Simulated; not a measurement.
# F6Rb3Y, a composed functional: a self-consistent calculation at fixed positions

Program: an electronic-structure code (development build), plane waves with its own PAW datasets. The cell matches entry 1529659 of the Crystallography Open Database, at 1.014 times its volume per atom.

## Input

Lengths are in Å, energies in eV and positions fractional. Keys for the starting density, mixing and convergence are left out.

```yaml
crystal:
  lattice:
    - [0.0, 6.58106, 0.0]
    - [6.58106, 0.0, 0.0]
    - [3.29053, 3.29053, -4.722287]
  atoms:
    - { symbol: F, position: [0.21, 0.21, 0.58] }
    - { symbol: F, position: [0.79, 0.79, 0.42] }
    - { symbol: Rb, position: [0.75, 0.25, 0.5] }
    - { symbol: Rb, position: [0.25, 0.75, 0.5] }
    - { symbol: Rb, position: [0.5, 0.5, 0.0] }
    - { symbol: F, position: [0.0, 0.29, 0.0] }
    - { symbol: F, position: [0.29, 0.0, 0.0] }
    - { symbol: F, position: [0.0, 0.71, 0.0] }
    - { symbol: F, position: [0.71, 0.0, 0.0] }
    - { symbol: "Y", position: [0.0, 0.0, 0.0] }
kpoints:
  mp_grid: { grid: [2, 2, 2], shift: [0, 0, 0] }
magnetization:
  spin_polarized: false
scf:
  occupations: { method: fermi_dirac, width: 0.0768 }
hamiltonian:
  pseudopotentials: { kind: paw }
  xc:
    exchange: pbe
    correlation: pbe
    exx: { coeff: 0.132, omega: 0.176 }
basis:
  ecutwfc: 420
```

## Result

The hybrid ran on the mesh above. Its free energy and density were then corrected to a 4×4×4 mesh, by adding the change that a PBE run showed between the two meshes.

- Free energy: -18517.8468 eV per cell, -1851.7847 eV per atom (its zero depends on the PAW datasets)
- Valence electrons: 80
- k-points at the start of the run: 4
- Spin: not polarised

Electrons near each atom are the smooth valence density's integral over a sphere (radii in Å: F 0.96, Rb 1.40, Y 1.40). The spheres may overlap, only waves up to 11 Å⁻¹ are summed, and the values aren't ionic charges.

| Atom | Electrons |
|---|---|
| F 1 | 6.79 |
| F 2 | 6.79 |
| Rb 3 | 7.47 |
| Rb 4 | 7.47 |
| Rb 5 | 7.45 |
| F 6 | 6.83 |
| F 7 | 6.83 |
| F 8 | 6.83 |
| F 9 | 6.83 |
| Y 10 | 10.55 |

Long-wave Fourier components of the smooth valence density, as its integral over the cell times exp(-iG·r), in electrons:

| h k l | d, Å | Re | Im |
|---|---|---|---|
| 0 1 0 | 5.399 | 15.0 | 0.00 |
| 0 1 1 | 5.399 | 15.0 | 0.00 |
| 1 0 0 | 5.399 | 15.0 | 0.00 |
| 1 0 1 | 5.399 | 15.0 | 0.00 |
| 0 0 1 | 4.722 | 16.2 | 0.00 |
| 1 1 1 | 4.654 | 7.89 | 0.00 |
| 1 -1 0 | 4.654 | 7.89 | 0.00 |
| 1 1 0 | 3.315 | 3.89 | 0.00 |
| 1 1 2 | 3.315 | 3.89 | 0.00 |
| 1 -1 1 | 3.315 | 3.89 | 0.00 |
| 1 -1 -1 | 3.315 | 3.89 | 0.00 |
| 0 2 1 | 3.291 | 33.2 | 0.00 |
| 2 0 1 | 3.291 | 33.2 | 0.00 |
| 0 1 2 | 2.840 | 1.93 | 0.00 |

This state isn't known to be the ground state.
